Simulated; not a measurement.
# B2Os3Gd, r2SCAN: a self-consistent calculation at fixed positions

Program: an electronic-structure code (development build), plane waves with its own PAW datasets. The cell is a known structure type with other elements put in, then strained and with its atoms displaced. It was generated, and needn't be a real material.

## Input

Lengths are in Å, energies in eV and positions fractional. Keys for the starting density, mixing and convergence are left out.

```yaml
crystal:
  lattice:
    - [5.664461, -0.083715, -0.017339]
    - [-2.904729, 4.844081, 0.050237]
    - [-0.009739, 0.02696, 3.017497]
  atoms:
    - { symbol: B, position: [0.333305, 0.667381, 0.977314] }
    - { symbol: B, position: [0.673953, 0.337995, 0.031408] }
    - { symbol: Os, position: [0.505523, 0.008452, 0.488173] }
    - { symbol: Os, position: [0.492622, 0.494854, 0.489147] }
    - { symbol: Os, position: [0.002659, 0.49506, 0.511483] }
    - { symbol: Gd, position: [0.00735, 0.999937, 0.994035] }
kpoints:
  mp_grid: { grid: [4, 4, 6], shift: [0.5, 0.0, 0.5] }
magnetization:
  spin_polarized: false
scf:
  occupations: { method: fermi_dirac }
  lower_state_search: standard
hamiltonian:
  pseudopotentials: { kind: paw }
  xc: r2scan
basis:
  ecutwfc: 500
```

## Result

- Free energy: -43845.9339 eV per cell, -7307.6556 eV per atom (its zero depends on the PAW datasets)
- Energy extrapolated to zero smearing: -43845.8279 eV per cell
- Valence electrons: 72
- k-points at the start of the run: 48
- Spin: not polarised

Electrons near each atom are the smooth valence density's integral over a sphere (radii in Å: B 1.15, Os 1.40, Gd 1.40). The spheres may overlap, only waves up to 11 Å⁻¹ are summed, and the values aren't ionic charges.

| Atom | Electrons |
|---|---|
| B 1 | 3.26 |
| B 2 | 3.32 |
| Os 3 | 15.18 |
| Os 4 | 15.11 |
| Os 5 | 15.20 |
| Gd 6 | 15.93 |

Long-wave Fourier components of the smooth valence density, as its integral over the cell times exp(-iG·r), in electrons:

| h k l | d, Å | Re | Im |
|---|---|---|---|
| 1 -1 0 | 4.942 | -0.77 | -0.10 |
| 1 0 0 | 4.815 | -0.62 | -0.97 |
| 0 1 0 | 4.800 | -0.76 | -1.44 |
| 0 0 1 | 3.017 | -14.1 | -0.34 |
| 2 -1 0 | 2.831 | 3.70 | -1.11 |
| 1 -2 0 | 2.822 | 3.69 | -1.58 |
| 1 1 0 | 2.751 | 3.58 | 0.73 |
| 1 -1 -1 | 2.591 | 16.0 | -0.61 |
| 0 1 1 | 2.575 | 15.2 | 0.70 |
| 1 0 1 | 2.561 | 15.9 | 1.83 |
| 1 -1 1 | 2.559 | 15.1 | -0.86 |
| 1 0 -1 | 2.552 | 15.1 | -2.18 |
| 0 1 -1 | 2.535 | 15.7 | 1.12 |
| 2 -2 0 | 2.471 | 29.2 | -0.98 |

This state isn't known to be the ground state.
